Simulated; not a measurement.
# SnMnF6, r2SCAN +U: a self-consistent calculation at fixed positions

Program: an electronic-structure code (development build), plane waves with its own PAW datasets. The cell is a slab in vacuum. It was generated, and needn't be a real material.

## Input

Lengths are in Å, energies in eV and positions fractional. Keys for the starting density, mixing and convergence are left out.

```yaml
crystal:
  lattice:
    - [5.549434, 0.0, 0.0]
    - [-2.641149, -4.987135, 0.0]
    - [0.0, 0.0, 16.860838]
  atoms:
    - { symbol: Sn, position: [0.325163, 0.712287, 0.244398] }
    - { symbol: Mn, position: [0.63959, 0.377789, 0.104676], spin: 4.5 }
    - { symbol: F, position: [0.6465, 0.027265, 0.198537] }
    - { symbol: F, position: [0.125517, 0.144746, 0.081452] }
    - { symbol: F, position: [0.142919, 0.980203, 0.253054] }
    - { symbol: F, position: [0.598219, 0.670727, 0.025902] }
    - { symbol: F, position: [0.141139, 0.597912, 0.130015] }
    - { symbol: F, position: [0.508683, 0.464353, 0.238638] }
kpoints:
  mp_grid: { grid: [4, 4, 1], shift: [0.0, 0.5, 0.0] }
magnetization:
  spin_polarized: true
scf:
  occupations: { method: fermi_dirac }
hamiltonian:
  pseudopotentials: { kind: paw }
  xc: r2scan
  hubbard: { projectors: atomic, sites: [{ species: Mn, l: d, u_eff: 6.09 }] }
basis:
  ecutwfc: 500
```

## Result

- Free energy: -14796.4994 eV per cell, -1849.5624 eV per atom (its zero depends on the PAW datasets)
- Energy extrapolated to zero smearing: -14796.4453 eV per cell
- Valence electrons: 71
- k-points at the start of the run: 8
- Spin: collinear
- Total spin moment of the cell: about 3.4 μB

Electrons near each atom are the smooth valence density's integral over a sphere (radii in Å: Sn 1.40, Mn 1.40, F 0.96). The spheres may overlap, only waves up to 11 Å⁻¹ are summed, and the values aren't ionic charges. The spin moments are the program's own, from other spheres that don't overlap.

| Atom | Electrons | Spin moment, μB |
|---|---|---|
| Sn 1 | 12.09 | -0.07 |
| Mn 2 | 13.25 | 4.43 |
| F 3 | 6.71 | -0.03 |
| F 4 | 6.45 | -0.54 |
| F 5 | 6.60 | -0.19 |
| F 6 | 6.55 | -0.30 |
| F 7 | 6.66 | -0.06 |
| F 8 | 6.67 | -0.11 |

Eigenvalues of the Hubbard occupation matrices (spin up; spin down):

- Mn 2 3d: 0.99 1.00 1.00 1.00 1.00; 0.01 0.01 0.01 0.03 0.06

Long-wave Fourier components of the smooth valence density, as its integral over the cell times exp(-iG·r), in electrons:

| h k l | d, Å | Re | Im |
|---|---|---|---|
| 0 0 1 | 16.861 | 32.5 | -52.6 |
| 0 0 2 | 8.430 | -18.5 | -34.0 |
| 0 0 3 | 5.620 | -11.7 | 2.47 |
| 0 1 0 | 4.987 | -9.27 | 4.56 |
| 1 0 0 | 4.904 | -15.6 | -5.54 |
| 1 -1 0 | 4.794 | 2.15 | -2.92 |
| 0 1 1 | 4.782 | -4.29 | 1.07 |
| 0 1 -1 | 4.782 | -13.4 | -7.00 |
| 1 0 1 | 4.709 | -15.3 | 16.3 |
| 1 0 -1 | 4.709 | 2.17 | -6.15 |
| 1 -1 1 | 4.611 | 3.27 | 0.54 |
| 1 -1 -1 | 4.611 | 6.72 | -6.95 |
| 0 1 2 | 4.292 | -12.4 | 0.76 |
| 0 1 -2 | 4.292 | 1.41 | -16.4 |

This state isn't known to be the ground state.
